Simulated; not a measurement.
# Sc6Bi6Co4, r2SCAN: a self-consistent calculation at fixed positions

Program: an electronic-structure code (development build), plane waves with its own PAW datasets. The cell is a known structure type with other elements put in, at an estimated volume. It was generated, and needn't be a real material.

## Input

Lengths are in Å, energies in eV and positions fractional. Keys for the starting density, mixing and convergence are left out.

```yaml
crystal:
  lattice:
    - [4.509984, 0.0, 0.0]
    - [2.254992, -5.490944, 0.0]
    - [0.0, 0.0, -14.645834]
  atoms:
    - { symbol: Sc, position: [0.141, 0.718, 0.75] }
    - { symbol: Sc, position: [0.859, 0.282, 0.25] }
    - { symbol: Bi, position: [0.85, 0.3, 0.75] }
    - { symbol: Bi, position: [0.15, 0.7, 0.25] }
    - { symbol: Bi, position: [0.1203, 0.7594, 0.9596] }
    - { symbol: Bi, position: [0.8797, 0.2406, 0.4596] }
    - { symbol: Bi, position: [0.8797, 0.2406, 0.0404] }
    - { symbol: Bi, position: [0.1203, 0.7594, 0.5404] }
    - { symbol: Sc, position: [0.417, 0.166, 0.8895] }
    - { symbol: Sc, position: [0.583, 0.834, 0.3895] }
    - { symbol: Sc, position: [0.583, 0.834, 0.1105] }
    - { symbol: Sc, position: [0.417, 0.166, 0.6105] }
    - { symbol: Co, position: [0.7099, 0.5802, 0.9055] }
    - { symbol: Co, position: [0.2901, 0.4198, 0.4055] }
    - { symbol: Co, position: [0.2901, 0.4198, 0.0945] }
    - { symbol: Co, position: [0.7099, 0.5802, 0.5945] }
kpoints:
  mp_grid: { grid: [4, 4, 2], shift: [0.0, 0.5, 0.5] }
magnetization:
  spin_polarized: false
scf:
  occupations: { method: gaussian, width: 0.022 }
  lower_state_search: "off"
hamiltonian:
  pseudopotentials: { kind: paw }
  xc: r2scan
basis:
  ecutwfc: 500
```

## Result

- Free energy: -107838.6812 eV per cell, -6739.9176 eV per atom (its zero depends on the PAW datasets)
- Energy extrapolated to zero smearing: -107838.6808 eV per cell
- Valence electrons: 224
- k-points at the start of the run: 6
- Spin: not polarised

Electrons near each atom are the smooth valence density's integral over a sphere (radii in Å: Sc 1.40, Bi 1.40, Co 1.39). The spheres may overlap, only waves up to 11 Å⁻¹ are summed, and the values aren't ionic charges.

| Atom | Electrons |
|---|---|
| Sc 1 | 9.29 |
| Sc 2 | 9.29 |
| Bi 3 | 13.01 |
| Bi 4 | 13.01 |
| Bi 5 | 13.10 |
| Bi 6 | 13.10 |
| Bi 7 | 13.10 |
| Bi 8 | 13.10 |
| Sc 9 | 9.34 |
| Sc 10 | 9.34 |
| Sc 11 | 9.34 |
| Sc 12 | 9.34 |
| Co 13 | 16.60 |
| Co 14 | 16.60 |
| Co 15 | 16.60 |
| Co 16 | 16.60 |

Long-wave Fourier components of the smooth valence density, as its integral over the cell times exp(-iG·r), in electrons:

| h k l | d, Å | Re | Im |
|---|---|---|---|
| 0 0 2 | 7.323 | 31.4 | 0.00 |
| 0 1 0 | 5.491 | -44.5 | 0.00 |
| 0 1 1 | 5.141 | -3.78 | 0.00 |
| 0 1 -1 | 5.141 | 3.78 | 0.00 |
| 0 1 2 | 4.393 | -4.18 | 0.00 |
| 0 1 -2 | 4.393 | -4.18 | 0.00 |
| 1 0 0 | 4.172 | 11.0 | 0.00 |
| 1 1 0 | 4.172 | 11.0 | 0.00 |
| 1 0 1 | 4.012 | -18.9 | 0.00 |
| 1 0 -1 | 4.012 | 18.9 | 0.00 |
| 1 1 1 | 4.012 | 18.9 | 0.00 |
| 1 1 -1 | 4.012 | -18.9 | 0.00 |
| 0 0 4 | 3.662 | -13.5 | 0.00 |
| 0 1 3 | 3.648 | -34.5 | 0.00 |

This state isn't known to be the ground state.
